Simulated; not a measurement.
# YBaOs2O5, r2SCAN: a self-consistent calculation at fixed positions

Program: an electronic-structure code (development build), plane waves with its own PAW datasets. The cell is a known structure type with other elements put in, at an estimated volume. It was generated, and needn't be a real material.

## Input

Lengths are in Å, energies in eV and positions fractional. Keys for the starting density, mixing and convergence are left out.

```yaml
crystal:
  lattice:
    - [3.958505, 0.0, 0.0]
    - [0.0, 3.938518, 0.0]
    - [0.0, 0.0, 7.613677]
  atoms:
    - { symbol: "Y", position: [0.0, 0.0, 0.5] }
    - { symbol: Ba, position: [0.0, 0.0, 0.0] }
    - { symbol: Os, position: [0.5, 0.5, 0.26399] }
    - { symbol: Os, position: [0.5, 0.5, 0.73601] }
    - { symbol: O, position: [0.5, 0.5, 0.0] }
    - { symbol: O, position: [0.5, 0.0, 0.3137] }
    - { symbol: O, position: [0.5, 0.0, 0.6863] }
    - { symbol: O, position: [0.0, 0.5, 0.3127] }
    - { symbol: O, position: [0.0, 0.5, 0.6873] }
kpoints:
  mp_grid: { grid: [5, 5, 3], shift: [0.0, 0.0, 0.0] }
magnetization:
  spin_polarized: false
scf:
  occupations: { method: tetrahedron }
  lower_state_search: "off"
hamiltonian:
  pseudopotentials: { kind: paw }
  xc: r2scan
basis:
  ecutwfc: 500
```

## Result

- Free energy: -35464.4787 eV per cell, -3940.4976 eV per atom (its zero depends on the PAW datasets)
- Valence electrons: 83
- k-points at the start of the run: 18
- Spin: not polarised

Electrons near each atom are the smooth valence density's integral over a sphere (radii in Å: Y 1.40, Ba 1.40, Os 1.40, O 0.95). The spheres may overlap, only waves up to 11 Å⁻¹ are summed, and the values aren't ionic charges.

| Atom | Electrons |
|---|---|
| Y 1 | 8.83 |
| Ba 2 | 7.41 |
| Os 3 | 15.31 |
| Os 4 | 15.31 |
| O 5 | 5.75 |
| O 6 | 5.80 |
| O 7 | 5.80 |
| O 8 | 5.80 |
| O 9 | 5.80 |

Long-wave Fourier components of the smooth valence density, as its integral over the cell times exp(-iG·r), in electrons:

| h k l | d, Å | Re | Im |
|---|---|---|---|
| 0 0 1 | 7.614 | -7.02 | 0.00 |
| 1 0 0 | 3.958 | -15.9 | 0.00 |
| 0 1 0 | 3.938 | -15.9 | 0.00 |
| 0 0 2 | 3.807 | -19.2 | 0.00 |
| 1 0 1 | 3.512 | -4.69 | 0.00 |
| 1 0 -1 | 3.512 | -4.69 | 0.00 |
| 0 1 1 | 3.498 | -4.80 | 0.00 |
| 0 1 -1 | 3.498 | -4.80 | 0.00 |
| 1 1 0 | 2.792 | 11.7 | 0.00 |
| 1 -1 0 | 2.792 | 11.7 | 0.00 |
| 1 0 2 | 2.744 | 19.4 | 0.00 |
| 1 0 -2 | 2.744 | 19.4 | 0.00 |
| 0 1 2 | 2.737 | 19.5 | 0.00 |
| 0 1 -2 | 2.737 | 19.5 | 0.00 |

This state isn't known to be the ground state.
